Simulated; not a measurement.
# Mn4P4Rb4, PBE: a self-consistent calculation at fixed positions

Program: an electronic-structure code (development build), plane waves with its own PAW datasets. The cell is disordered. It was generated, and needn't be a real material.

## Input

Lengths are in Å, energies in eV and positions fractional. Keys for the starting density, mixing and convergence are left out.

```yaml
crystal:
  lattice:
    - [7.382353, 0.50496, -0.547901]
    - [0.557444, 5.749726, -0.252107]
    - [-0.233387, 2.749715, 7.596887]
  atoms:
    - { symbol: Mn, position: [0.696046, 0.466646, 0.107145] }
    - { symbol: Mn, position: [0.664542, 0.246324, 0.449184] }
    - { symbol: Mn, position: [0.912841, 0.891437, 0.371077] }
    - { symbol: Mn, position: [0.907566, 0.110808, 0.007315] }
    - { symbol: P, position: [0.925574, 0.321891, 0.687675] }
    - { symbol: P, position: [0.900137, 0.918801, 0.678206] }
    - { symbol: P, position: [0.176028, 0.639186, 0.605964] }
    - { symbol: P, position: [0.624391, 0.830193, 0.220654] }
    - { symbol: Rb, position: [0.185245, 0.242945, 0.430342] }
    - { symbol: Rb, position: [0.19122, 0.633428, 0.981911] }
    - { symbol: Rb, position: [0.460068, 0.125688, 0.857417] }
    - { symbol: Rb, position: [0.572238, 0.705332, 0.597632] }
kpoints:
  mp_grid: { grid: [3, 4, 3], shift: [0.0, 0.5, 0.0] }
magnetization:
  spin_polarized: false
scf:
  occupations: { method: fermi_dirac }
  lower_state_search: "off"
hamiltonian:
  pseudopotentials: { kind: paw }
  xc: pbe
basis:
  ecutwfc: 420
```

## Result

- Free energy: -31675.1547 eV per cell, -2639.5962 eV per atom (its zero depends on the PAW datasets)
- Energy extrapolated to zero smearing: -31674.6825 eV per cell
- Valence electrons: 116
- k-points at the start of the run: 18
- Spin: not polarised

Electrons near each atom are the smooth valence density's integral over a sphere (radii in Å: Mn 1.40, P 1.39, Rb 1.40). The spheres may overlap, only waves up to 11 Å⁻¹ are summed, and the values aren't ionic charges.

| Atom | Electrons |
|---|---|
| Mn 1 | 13.98 |
| Mn 2 | 14.07 |
| Mn 3 | 14.19 |
| Mn 4 | 14.01 |
| P 5 | 4.33 |
| P 6 | 4.43 |
| P 7 | 4.34 |
| P 8 | 4.25 |
| Rb 9 | 7.52 |
| Rb 10 | 7.51 |
| Rb 11 | 7.51 |
| Rb 12 | 7.58 |

Long-wave Fourier components of the smooth valence density, as the integral over the cell of the density times exp(-iG·r), in electrons:

| h k l | d, Å | Re | Im |
|---|---|---|---|
| 0 0 1 | 7.657 | -5.01 | -9.74 |
| 1 0 0 | 7.252 | 9.48 | 31.1 |
| 1 0 -1 | 5.650 | -12.9 | 2.82 |
| 0 1 0 | 5.416 | 7.40 | -11.6 |
| 0 1 1 | 5.264 | -6.90 | -2.12 |
| 1 0 1 | 4.950 | 18.0 | -4.90 |
| 1 1 0 | 4.822 | 24.8 | 8.15 |
| 1 1 1 | 4.483 | 8.36 | -20.2 |
| 1 -1 -1 | 4.067 | 1.08 | 13.2 |
| 1 -1 0 | 3.978 | 5.80 | 0.95 |
| 0 1 -1 | 3.886 | -4.93 | -2.25 |
| 0 0 2 | 3.828 | 27.0 | 4.16 |
| 1 1 -1 | 3.769 | 6.11 | -4.01 |
| 0 1 2 | 3.722 | 9.63 | 8.46 |

This state isn't known to be the ground state. Spin polarisation was switched off, and a magnetic state may lie much lower.
